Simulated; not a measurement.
# In8CoCe2, PBE: a self-consistent calculation at fixed positions

Program: an electronic-structure code (development build), plane waves with its own PAW datasets. The cell is a crystal's, with a point defect. It was generated, and needn't be a real material.

## Input

Lengths are in Å, energies in eV and positions fractional. Keys for the starting density, mixing and convergence are left out.

```yaml
crystal:
  lattice:
    - [4.8, 0.078578, 0.058604]
    - [0.078578, 4.722911, -0.047679]
    - [0.154731, -0.125887, 12.25947]
  atoms:
    - { symbol: In, position: [0.977439, 0.534317, 0.496876] }
    - { symbol: In, position: [0.509191, 0.951585, 0.48923] }
    - { symbol: In, position: [0.521267, 0.497157, 0.309049] }
    - { symbol: In, position: [0.518278, 0.483219, 0.686994] }
    - { symbol: Co, position: [0.982339, 0.002066, 0.005337] }
    - { symbol: Ce, position: [0.028005, 0.992474, 0.321312] }
    - { symbol: In, position: [0.01954, 0.04243, 0.692869] }
    - { symbol: In, position: [0.960285, 0.539577, 0.133256] }
    - { symbol: In, position: [0.52363, 0.93979, 0.129814] }
    - { symbol: Ce, position: [0.010336, 0.53952, 0.891181] }
    - { symbol: In, position: [0.481624, 0.91508, 0.894501] }
kpoints:
  mp_grid: { grid: [4, 4, 2], shift: [0.5, 0.5, 0.0] }
magnetization:
  spin_polarized: false
scf:
  occupations: { method: fermi_dirac }
  lower_state_search: "off"
hamiltonian:
  pseudopotentials: { kind: paw }
  xc: pbe
basis:
  ecutwfc: 420
```

## Result

- Free energy: -63060.9532 eV per cell, -5732.8139 eV per atom (its zero depends on the PAW datasets)
- Energy extrapolated to zero smearing: -63060.7026 eV per cell
- Valence electrons: 145
- k-points at the start of the run: 16
- Spin: not polarised

Electrons near each atom are the smooth valence density's integral over a sphere (radii in Å: In 1.40, Co 1.39, Ce 1.40). The spheres may overlap, only waves up to 11 Å⁻¹ are summed, and the values aren't ionic charges.

| Atom | Electrons |
|---|---|
| In 1 | 11.46 |
| In 2 | 11.48 |
| In 3 | 11.50 |
| In 4 | 11.38 |
| Co 5 | 16.62 |
| Ce 6 | 9.40 |
| In 7 | 11.37 |
| In 8 | 11.58 |
| In 9 | 11.52 |
| Ce 10 | 9.49 |
| In 11 | 11.56 |

Long-wave Fourier components of the smooth valence density, as its integral over the cell times exp(-iG·r), in electrons:

| h k l | d, Å | Re | Im |
|---|---|---|---|
| 0 0 1 | 12.255 | 8.60 | -3.79 |
| 0 0 2 | 6.127 | 10.4 | -1.86 |
| 1 0 0 | 4.797 | 10.2 | 5.90 |
| 0 1 0 | 4.720 | 12.9 | 14.8 |
| 1 0 1 | 4.506 | 17.4 | 2.41 |
| 0 1 -1 | 4.436 | 12.8 | 2.97 |
| 1 0 -1 | 4.429 | 9.09 | -0.16 |
| 0 1 1 | 4.374 | 20.6 | 8.01 |
| 0 0 3 | 4.085 | 6.03 | -3.01 |
| 1 0 2 | 3.824 | 20.0 | -2.08 |
| 0 1 -2 | 3.778 | 20.6 | 6.48 |
| 1 0 -2 | 3.732 | 9.94 | 7.39 |
| 0 1 2 | 3.702 | 13.8 | 8.96 |
| 1 1 0 | 3.422 | -1.69 | -10.3 |

This state isn't known to be the ground state.
